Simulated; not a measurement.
# CuF4, PBE0: a self-consistent calculation at fixed positions

Program: an electronic-structure code (development build), plane waves with its own PAW datasets. The cell is a known structure type with other elements put in, at an estimated volume. It was generated, and needn't be a real material.

## Input

Lengths are in Å, energies in eV and positions fractional. Keys for the starting density, mixing and convergence are left out.

```yaml
crystal:
  lattice:
    - [0.0, 3.74818529, 0.0]
    - [3.74818529, 0.0, 0.0]
    - [1.87409314, 1.87409314, -3.66952021]
  atoms:
    - { symbol: Cu, position: [0.0, 0.0, 0.0], spin: 1.0 }
    - { symbol: F, position: [0.237, 0.237, 0.526] }
    - { symbol: F, position: [0.763, 0.763, 0.474] }
    - { symbol: F, position: [0.5, 0.0, 0.0] }
    - { symbol: F, position: [0.0, 0.5, 0.0] }
kpoints:
  mp_grid: { grid: [3, 3, 3], shift: [0, 0, 0] }
magnetization:
  spin_polarized: true
scf:
  occupations: { method: fermi_dirac }
hamiltonian:
  pseudopotentials: { kind: paw }
  xc: pbe0
basis:
  ecutwfc: 420
```

## Result

The hybrid ran on the mesh above. Its free energy and density were then corrected to a 5×5×5 mesh, by adding the change that a PBE run showed between the two meshes.

- Free energy: -9849.2459 eV per cell, -1969.8492 eV per atom (its zero depends on the PAW datasets)
- Valence electrons: 47
- Spin: collinear
- Total spin moment of the cell: about -0.4 μB

Electrons near each atom are the smooth valence density's integral over a sphere (radii in Å: Cu 1.40, F 0.96). The spheres may overlap, only waves up to 11 Å⁻¹ are summed, and the values aren't ionic charges. The spin moments are the program's own, from other spheres that don't overlap.

| Atom | Electrons | Spin moment, μB |
|---|---|---|
| Cu 1 | 20.25 | 0.01 |
| F 2 | 6.64 | -0.06 |
| F 3 | 6.64 | -0.06 |
| F 4 | 6.68 | 0.00 |
| F 5 | 6.68 | 0.00 |

Long-wave Fourier components of the smooth valence density, as its integral over the cell times exp(-iG·r), in electrons:

| h k l | d, Å | Re | Im |
|---|---|---|---|
| 0 0 1 | 3.670 | 15.3 | 0.00 |
| 0 1 0 | 3.338 | 15.7 | 0.00 |
| 0 1 1 | 3.338 | 15.7 | 0.00 |
| 1 0 0 | 3.338 | 15.7 | 0.00 |
| 1 0 1 | 3.338 | 15.7 | 0.00 |
| 1 1 1 | 2.650 | 13.3 | 0.00 |
| 1 -1 0 | 2.650 | 13.3 | 0.00 |
| 1 1 0 | 2.149 | -5.05 | 0.00 |
| 1 1 2 | 2.149 | -5.05 | 0.00 |
| 1 -1 1 | 2.149 | -5.03 | 0.00 |
| 1 -1 -1 | 2.149 | -5.03 | 0.00 |
| 0 1 2 | 2.049 | 9.38 | 0.00 |
| 0 1 -1 | 2.049 | 9.38 | 0.00 |
| 1 0 2 | 2.049 | 9.38 | 0.00 |

This state isn't known to be the ground state.
